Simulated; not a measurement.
# Pd2Se2, r2SCAN: a self-consistent calculation at fixed positions

Program: an electronic-structure code (development build), plane waves with its own PAW datasets. The cell is a known structure type with other elements put in, at an estimated volume. It was generated, and needn't be a real material.

## Input

Lengths are in Å, energies in eV and positions fractional. Keys for the starting density, mixing and convergence are left out.

```yaml
crystal:
  lattice:
    - [3.71330919, 0.0, 0.0]
    - [-1.8566546, 3.2158212, 0.0]
    - [-1.8566546, 1.07194007, 6.24038384]
  atoms:
    - { symbol: Pd, position: [0.37, 0.63, 0.11] }
    - { symbol: Pd, position: [0.63, 0.37, 0.89] }
    - { symbol: Se, position: [0.098, 0.902, 0.294] }
    - { symbol: Se, position: [0.902, 0.098, 0.706] }
kpoints:
  mp_grid: { grid: [6, 6, 3], shift: [0.5, 0.5, 0.5] }
magnetization:
  spin_polarized: false
scf:
  occupations: { method: fermi_dirac }
  lower_state_search: "off"
hamiltonian:
  pseudopotentials: { kind: paw }
  xc: r2scan
basis:
  ecutwfc: 500
```

## Result

- Free energy: -24928.5699 eV per cell, -6232.1425 eV per atom (its zero depends on the PAW datasets)
- Energy extrapolated to zero smearing: -24928.5415 eV per cell
- Valence electrons: 68
- k-points at the start of the run: 33
- Spin: not polarised

Electrons near each atom are the smooth valence density's integral over a sphere (radii in Å: Pd 1.40, Se 1.40). The spheres may overlap, only waves up to 11 Å⁻¹ are summed, and the values aren't ionic charges.

| Atom | Electrons |
|---|---|
| Pd 1 | 17.60 |
| Pd 2 | 17.60 |
| Se 3 | 15.11 |
| Se 4 | 15.11 |

Long-wave Fourier components of the smooth valence density, as the integral over the cell of the density times exp(-iG·r), in electrons:

| h k l | d, Å | Re | Im |
|---|---|---|---|
| 0 0 1 | 6.240 | 16.9 | 0.00 |
| 0 1 0 | 3.169 | 1.70 | 0.00 |
| 1 0 0 | 3.169 | 1.70 | 0.00 |
| 1 -1 -1 | 3.169 | 1.70 | 0.00 |
| 0 0 2 | 3.120 | -14.4 | 0.00 |
| 0 1 1 | 3.041 | 5.82 | 0.00 |
| 1 0 -1 | 3.041 | 5.82 | 0.00 |
| 1 -1 0 | 3.041 | 5.82 | 0.00 |
| 0 1 -1 | 2.651 | -36.1 | 0.00 |
| 1 0 1 | 2.651 | -36.1 | 0.00 |
| 1 -1 -2 | 2.651 | -36.1 | 0.00 |
| 0 1 2 | 2.439 | -7.29 | 0.00 |
| 1 0 -2 | 2.439 | -7.29 | 0.00 |
| 1 -1 1 | 2.439 | -7.29 | 0.00 |

This state isn't known to be the ground state.
